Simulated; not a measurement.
# Ru2LiO6Ag3, r2SCAN: a self-consistent calculation at fixed positions

Program: an electronic-structure code (development build), plane waves with its own PAW datasets. The cell matches entry 7700109 of the Crystallography Open Database, at 0.983 times its volume per atom. It carries a charge of -2 e.

## Input

Lengths are in Å, energies in eV and positions fractional. Keys for the starting density, mixing and convergence are left out.

```yaml
crystal:
  lattice:
    - [2.59802778, 4.49199942, 0.0]
    - [2.59802778, -4.49199942, 0.0]
    - [1.75778386, 0.0, -6.24683024]
  atoms:
    - { symbol: Ru, position: [0.3337, 0.6663, 0.0] }
    - { symbol: Ru, position: [0.6663, 0.3337, 0.0] }
    - { symbol: Li, position: [0.0, 0.0, 0.0] }
    - { symbol: O, position: [0.39, 0.39, 0.848] }
    - { symbol: O, position: [0.61, 0.61, 0.152] }
    - { symbol: O, position: [0.7214, 0.0746, 0.836] }
    - { symbol: O, position: [0.9254, 0.2786, 0.164] }
    - { symbol: O, position: [0.2786, 0.9254, 0.164] }
    - { symbol: O, position: [0.0746, 0.7214, 0.836] }
    - { symbol: Ag, position: [0.8234, 0.1766, 0.5] }
    - { symbol: Ag, position: [0.1766, 0.8234, 0.5] }
    - { symbol: Ag, position: [0.5, 0.5, 0.5] }
kpoints:
  mp_grid: { grid: [4, 4, 3], shift: [0.5, 0.5, 0.0] }
magnetization:
  spin_polarized: false
scf:
  occupations: { method: gaussian, width: 0.042 }
  lower_state_search: "off"
hamiltonian:
  pseudopotentials: { kind: paw }
  xc: r2scan
total_charge: -2
basis:
  ecutwfc: 500
```

## Result

- Free energy: -38179.2639 eV per cell, -3181.6053 eV per atom (its zero depends on the PAW datasets)
- Energy extrapolated to zero smearing: -38179.2580 eV per cell
- Valence electrons: 130
- k-points at the start of the run: 16
- Spin: not polarised

Electrons near each atom are the smooth valence density's integral over a sphere (radii in Å: Ru 1.40, Li 1.40, O 0.95, Ag 1.40). The spheres may overlap, only waves up to 11 Å⁻¹ are summed, and the values aren't ionic charges.

| Atom | Electrons |
|---|---|
| Ru 1 | 16.11 |
| Ru 2 | 16.11 |
| Li 3 | 3.82 |
| O 4 | 5.81 |
| O 5 | 5.81 |
| O 6 | 5.80 |
| O 7 | 5.80 |
| O 8 | 5.80 |
| O 9 | 5.80 |
| Ag 10 | 18.28 |
| Ag 11 | 18.28 |
| Ag 12 | 18.20 |

Long-wave Fourier components of the smooth valence density, as the integral over the cell of the density times exp(-iG·r), in electrons:

| h k l | d, Å | Re | Im |
|---|---|---|---|
| 0 0 1 | 6.247 | -2.55 | 0.00 |
| 1 -1 0 | 4.492 | -15.4 | 0.00 |
| 0 1 0 | 4.370 | -12.3 | 0.00 |
| 1 0 0 | 4.370 | -12.3 | 0.00 |
| 0 1 1 | 4.061 | -8.10 | 0.00 |
| 1 0 1 | 4.061 | -8.10 | 0.00 |
| 1 -1 1 | 3.647 | -6.36 | 0.00 |
| 1 -1 -1 | 3.647 | -6.36 | 0.00 |
| 0 1 -1 | 3.239 | -8.13 | 0.00 |
| 1 0 -1 | 3.239 | -8.13 | 0.00 |
| 0 0 2 | 3.123 | 49.1 | 0.00 |
| 0 1 2 | 2.885 | -8.34 | 0.00 |
| 1 0 2 | 2.885 | -8.34 | 0.00 |
| 1 1 1 | 2.575 | -31.5 | 0.00 |

This state isn't known to be the ground state.
